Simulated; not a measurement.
# Mn2O4, r2SCAN +U: a self-consistent calculation at fixed positions

Program: an electronic-structure code (development build), plane waves with its own PAW datasets. The cell is a known structure type with other elements put in, at an estimated volume. It was generated, and needn't be a real material.

## Input

Lengths are in Å, energies in eV and positions fractional. Keys for the starting density, mixing and convergence are left out.

```yaml
crystal:
  lattice:
    - [4.41366995, 0.0, 0.0]
    - [0.0, 4.41366995, 0.0]
    - [0.0, 0.0, 2.90133334]
  atoms:
    - { symbol: Mn, position: [0.0, 0.0, 0.0], spin: 3.0 }
    - { symbol: Mn, position: [0.5, 0.5, 0.5], spin: 3.0 }
    - { symbol: O, position: [0.304, 0.304, 0.0] }
    - { symbol: O, position: [0.696, 0.696, 0.0] }
    - { symbol: O, position: [0.804, 0.196, 0.5] }
    - { symbol: O, position: [0.196, 0.804, 0.5] }
kpoints:
  mp_grid: { grid: [4, 4, 6], shift: [0.5, 0.5, 0.0] }
magnetization:
  spin_polarized: true
scf:
  occupations: { method: fermi_dirac }
hamiltonian:
  pseudopotentials: { kind: paw }
  xc: r2scan
  hubbard:
    projectors: all-electron-ortho-atomic
    sites: [{ species: Mn, l: d, u_eff: 5.8 }]
basis:
  ecutwfc: 500
```

## Result

- Free energy: -10076.7610 eV per cell, -1679.4602 eV per atom (its zero depends on the PAW datasets)
- Energy extrapolated to zero smearing: -10076.7416 eV per cell
- Valence electrons: 54
- k-points at the start of the run: 12
- Spin: collinear
- Total spin moment of the cell: about 6.0 μB

Electrons near each atom are the smooth valence density's integral over a sphere (radii in Å: Mn 1.40, O 0.95). The spheres may overlap, only waves up to 11 Å⁻¹ are summed, and the values aren't ionic charges. The spin moments are the program's own, from other spheres that don't overlap.

| Atom | Electrons | Spin moment, μB |
|---|---|---|
| Mn 1 | 15.68 | 3.06 |
| Mn 2 | 15.68 | 3.06 |
| O 3 | 5.78 | -0.25 |
| O 4 | 5.78 | -0.25 |
| O 5 | 5.78 | -0.25 |
| O 6 | 5.78 | -0.25 |

Long-wave Fourier components of the smooth valence density, as its integral over the cell times exp(-iG·r), in electrons:

| h k l | d, Å | Re | Im |
|---|---|---|---|
| 1 1 0 | 3.121 | 22.6 | 0.00 |
| 1 -1 0 | 3.121 | 22.6 | 0.00 |
| 0 1 1 | 2.424 | 12.5 | 0.00 |
| 0 1 -1 | 2.424 | 12.5 | 0.00 |
| 1 0 1 | 2.424 | 12.5 | 0.00 |
| 1 0 -1 | 2.424 | 12.5 | 0.00 |
| 0 2 0 | 2.207 | 5.70 | 0.00 |
| 2 0 0 | 2.207 | 5.70 | 0.00 |
| 1 1 1 | 2.125 | -11.7 | 0.00 |
| 1 1 -1 | 2.125 | -11.7 | 0.00 |
| 1 -1 1 | 2.125 | 11.7 | 0.00 |
| 1 -1 -1 | 2.125 | 11.7 | 0.00 |
| 1 2 0 | 1.974 | 7.11 | 0.00 |
| 1 -2 0 | 1.974 | -7.11 | 0.00 |

This state isn't known to be the ground state.
